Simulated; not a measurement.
# Pb4O12Rb8, a composed functional: a self-consistent calculation at fixed positions

Program: an electronic-structure code (development build), plane waves with its own PAW datasets. The cell is a slab in vacuum. It was generated, and needn't be a real material.

## Input

Lengths are in Å, energies in eV and positions fractional. Keys for the starting density, mixing and convergence are left out.

```yaml
crystal:
  lattice:
    - [6.104256, 0.0, 0.0]
    - [0.022272, -6.722708, 0.0]
    - [0.0, 0.0, 28.30121474]
  atoms:
    - { symbol: Pb, position: [0.759085, 0.943497, 0.30034047] }
    - { symbol: Pb, position: [0.745058, 0.310486, 0.52162063] }
    - { symbol: Pb, position: [0.249753, 0.424985, 0.48204727] }
    - { symbol: Pb, position: [0.242159, 0.76533, 0.69965954] }
    - { symbol: O, position: [0.995772, 0.170186, 0.30271732] }
    - { symbol: O, position: [0.985105, 0.526362, 0.52752945] }
    - { symbol: O, position: [0.499946, 0.192818, 0.47320992] }
    - { symbol: O, position: [0.495311, 0.556926, 0.69439186] }
    - { symbol: O, position: [0.004057, 0.19587, 0.47007352] }
    - { symbol: O, position: [0.010543, 0.537804, 0.69810449] }
    - { symbol: O, position: [0.500764, 0.158802, 0.30512663] }
    - { symbol: O, position: [0.490411, 0.517662, 0.5295239] }
    - { symbol: O, position: [0.805819, 0.747682, 0.36589876] }
    - { symbol: O, position: [0.80748, 0.117149, 0.58396797] }
    - { symbol: O, position: [0.301874, 0.614047, 0.41314033] }
    - { symbol: O, position: [0.306138, 0.970159, 0.6336557] }
    - { symbol: Rb, position: [0.735083, 0.352477, 0.38732906] }
    - { symbol: Rb, position: [0.737055, 0.73159, 0.60715417] }
    - { symbol: Rb, position: [0.248565, 0.000203, 0.38737292] }
    - { symbol: Rb, position: [0.247519, 0.353717, 0.61585908] }
    - { symbol: Rb, position: [0.747262, 0.801119, 0.45739987] }
    - { symbol: Rb, position: [0.752633, 0.143179, 0.67562696] }
    - { symbol: Rb, position: [0.247777, 0.54458, 0.31967019] }
    - { symbol: Rb, position: [0.24059, 0.919179, 0.54366401] }
kpoints:
  mp_grid: { grid: [3, 3, 1], shift: [0.0, 0.0, 0.0] }
magnetization:
  spin_polarized: false
scf:
  occupations: { method: fermi_dirac }
  lower_state_search: "off"
hamiltonian:
  pseudopotentials: { kind: paw }
  xc: { exchange: r2scan, correlation: pbesol }
efield:
  axis: 3
  dipole_correction: true
basis:
  ecutwfc: 500
```

## Result

- Free energy: -80849.7401 eV per cell, -3368.7392 eV per atom (its zero depends on the PAW datasets)
- Energy extrapolated to zero smearing: -80849.5740 eV per cell
- Valence electrons: 200
- k-points at the start of the run: 5
- Spin: not polarised

Electrons near each atom are the smooth valence density's integral over a sphere (radii in Å: Pb 1.40, O 0.95, Rb 1.40). The spheres may overlap, only waves up to 11 Å⁻¹ are summed, and the values aren't ionic charges.

| Atom | Electrons |
|---|---|
| Pb 1 | 12.00 |
| Pb 2 | 12.15 |
| Pb 3 | 12.08 |
| Pb 4 | 12.04 |
| O 5 | 5.49 |
| O 6 | 5.68 |
| O 7 | 5.63 |
| O 8 | 5.50 |
| O 9 | 5.61 |
| O 10 | 5.49 |
| O 11 | 5.48 |
| O 12 | 5.70 |
| O 13 | 5.49 |
| O 14 | 5.54 |
| O 15 | 5.49 |
| O 16 | 5.49 |
| Rb 17 | 7.48 |
| Rb 18 | 7.48 |
| Rb 19 | 7.48 |
| Rb 20 | 7.49 |
| Rb 21 | 7.48 |
| Rb 22 | 7.47 |
| Rb 23 | 7.47 |
| Rb 24 | 7.48 |

Long-wave Fourier components of the smooth valence density, as its integral over the cell times exp(-iG·r), in electrons:

| h k l | d, Å | Re | Im |
|---|---|---|---|
| 0 0 1 | 28.301 | -138 | 0.06 |
| 0 0 2 | 14.151 | 22.1 | -0.81 |
| 0 0 3 | 9.434 | 28.5 | 1.77 |
| 0 0 4 | 7.075 | 8.23 | -1.96 |
| 0 1 0 | 6.723 | -6.00 | -7.37 |
| 0 1 1 | 6.541 | -0.09 | -0.24 |
| 0 1 -1 | 6.541 | 21.2 | 25.8 |
| 1 0 0 | 6.104 | 0.49 | -0.47 |
| 0 1 2 | 6.072 | -15.0 | -17.2 |
| 0 1 -2 | 6.072 | -21.4 | -25.4 |
| 1 0 1 | 5.967 | 13.9 | -1.32 |
| 1 0 -1 | 5.967 | -13.0 | 0.81 |
| 0 0 5 | 5.660 | -49.8 | 1.38 |
| 1 0 2 | 5.605 | -7.17 | 2.10 |

This state isn't known to be the ground state.
